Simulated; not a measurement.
# HS2Tl, a composed functional: a self-consistent calculation at fixed positions

Program: an electronic-structure code (development build), plane waves with its own PAW datasets. The cell is a known structure type with other elements put in, at an estimated volume, with no exact symmetry. It was generated, and needn't be a real material.

## Input

Lengths are in Å, energies in eV and positions fractional. Keys for the starting density, mixing and convergence are left out.

```yaml
crystal:
  lattice:
    - [1.87777846, 3.22179926, -0.0108084]
    - [-1.76324968, 3.15567576, 0.00262748]
    - [-1.82684012, 1.02091415, 6.94369645]
  atoms:
    - { symbol: H, position: [0.973495, 0.000906, 0.005055] }
    - { symbol: S, position: [0.257024, 0.492791, 0.809296] }
    - { symbol: S, position: [0.747198, 0.528111, 0.203522] }
    - { symbol: Tl, position: [0.482069, 0.003816, 0.505596] }
kpoints:
  mp_grid: { grid: [6, 6, 3], shift: [0.5, 0.0, 0.0] }
magnetization:
  spin_polarized: false
scf:
  occupations: { method: fermi_dirac }
  lower_state_search: "off"
hamiltonian:
  pseudopotentials: { kind: paw }
  xc: { exchange: b88, correlation: lyp }
basis:
  ecutwfc: 420
```

## Result

- Free energy: -13297.9550 eV per cell, -3324.4887 eV per atom (its zero depends on the PAW datasets)
- Energy extrapolated to zero smearing: -13297.9057 eV per cell
- Valence electrons: 26
- k-points at the start of the run: 54
- Spin: not polarised

Electrons near each atom are the smooth valence density's integral over a sphere (radii in Å: H 0.66, S 1.32, Tl 1.40). The spheres may overlap, only waves up to 11 Å⁻¹ are summed, and the values aren't ionic charges.

| Atom | Electrons |
|---|---|
| H 1 | 0.40 |
| S 2 | 4.96 |
| S 3 | 4.97 |
| Tl 4 | 11.16 |

Long-wave Fourier components of the smooth valence density, as its integral over the cell times exp(-iG·r), in electrons:

| h k l | d, Å | Re | Im |
|---|---|---|---|
| 0 0 1 | 6.938 | -6.98 | 0.23 |
| 0 0 2 | 3.469 | 3.35 | -0.18 |
| 1 0 0 | 3.170 | -6.83 | -0.72 |
| 1 1 0 | 3.152 | -7.09 | -0.52 |
| 0 1 1 | 3.080 | -7.68 | 0.52 |
| 1 0 -1 | 3.075 | 2.44 | 1.02 |
| 1 1 1 | 3.045 | 2.47 | 1.06 |
| 0 1 0 | 2.978 | 2.36 | 0.17 |
| 1 0 1 | 2.723 | 10.6 | 0.33 |
| 1 1 -1 | 2.721 | 10.5 | 0.71 |
| 0 1 2 | 2.677 | 10.0 | -1.12 |
| 1 0 -2 | 2.552 | -7.25 | -1.06 |
| 1 1 2 | 2.528 | -7.07 | 0.26 |
| 0 1 -1 | 2.487 | -6.46 | -0.01 |

This state isn't known to be the ground state.
